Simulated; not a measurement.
# Ge4Ce2Ni2, r2SCAN: a self-consistent calculation at fixed positions

Program: an electronic-structure code (development build), plane waves with its own PAW datasets. The cell is strained, with displaced atoms. It was generated, and needn't be a real material.

## Input

Lengths are in Å, energies in eV and positions fractional. Keys for the starting density, mixing and convergence are left out.

```yaml
crystal:
  lattice:
    - [4.219656, -0.034414, 0.042249]
    - [2.177836, -8.358816, -0.089568]
    - [-0.041863, -0.055503, -4.08685]
  atoms:
    - { symbol: Ge, position: [0.408284, 0.112638, 0.746057] }
    - { symbol: Ge, position: [0.509142, 0.910228, 0.317175] }
    - { symbol: Ce, position: [0.075888, 0.769742, 0.765649] }
    - { symbol: Ce, position: [0.919021, 0.210301, 0.307096] }
    - { symbol: Ge, position: [0.762795, 0.497009, 0.746087] }
    - { symbol: Ge, position: [0.269774, 0.515678, 0.213914] }
    - { symbol: Ni, position: [0.302642, 0.378849, 0.779799] }
    - { symbol: Ni, position: [0.68629, 0.630094, 0.229231] }
kpoints:
  mp_grid: { grid: [5, 2, 5], shift: [0.0, 0.0, 0.0] }
magnetization:
  spin_polarized: false
scf:
  occupations: { method: fermi_dirac, width: 0.0865 }
  lower_state_search: standard
hamiltonian:
  pseudopotentials: { kind: paw }
  xc: r2scan
basis:
  ecutwfc: 500
```

## Result

- Free energy: -42086.0705 eV per cell, -5260.7588 eV per atom (its zero depends on the PAW datasets)
- Energy extrapolated to zero smearing: -42085.9602 eV per cell
- Valence electrons: 116
- k-points at the start of the run: 26
- Spin: not polarised

Electrons near each atom are the smooth valence density's integral over a sphere (radii in Å: Ge 1.40, Ce 1.40, Ni 1.38). The spheres may overlap, only waves up to 11 Å⁻¹ are summed, and the values aren't ionic charges.

| Atom | Electrons |
|---|---|
| Ge 1 | 13.26 |
| Ge 2 | 13.12 |
| Ce 3 | 9.38 |
| Ce 4 | 9.37 |
| Ge 5 | 13.41 |
| Ge 6 | 13.54 |
| Ni 7 | 18.31 |
| Ni 8 | 18.19 |

Long-wave Fourier components of the smooth valence density, as its integral over the cell times exp(-iG·r), in electrons:

| h k l | d, Å | Re | Im |
|---|---|---|---|
| 0 1 0 | 8.338 | -25.6 | 0.45 |
| 0 2 0 | 4.169 | 15.8 | -4.43 |
| 1 1 0 | 4.106 | -23.3 | -3.66 |
| 0 0 1 | 4.085 | 0.46 | 1.55 |
| 1 0 0 | 4.074 | -20.0 | -5.65 |
| 0 1 1 | 3.708 | 12.9 | -1.36 |
| 0 1 -1 | 3.630 | -32.7 | 1.84 |
| 1 2 0 | 3.388 | 5.29 | -2.48 |
| 1 -1 0 | 3.334 | 11.0 | -2.03 |
| 0 2 1 | 2.958 | -13.3 | -3.21 |
| 1 0 -1 | 2.924 | -14.3 | -8.02 |
| 1 1 -1 | 2.916 | 19.1 | 11.3 |
| 0 2 -1 | 2.879 | 15.3 | -1.23 |
| 1 1 1 | 2.877 | -15.6 | 1.36 |

This state isn't known to be the ground state.
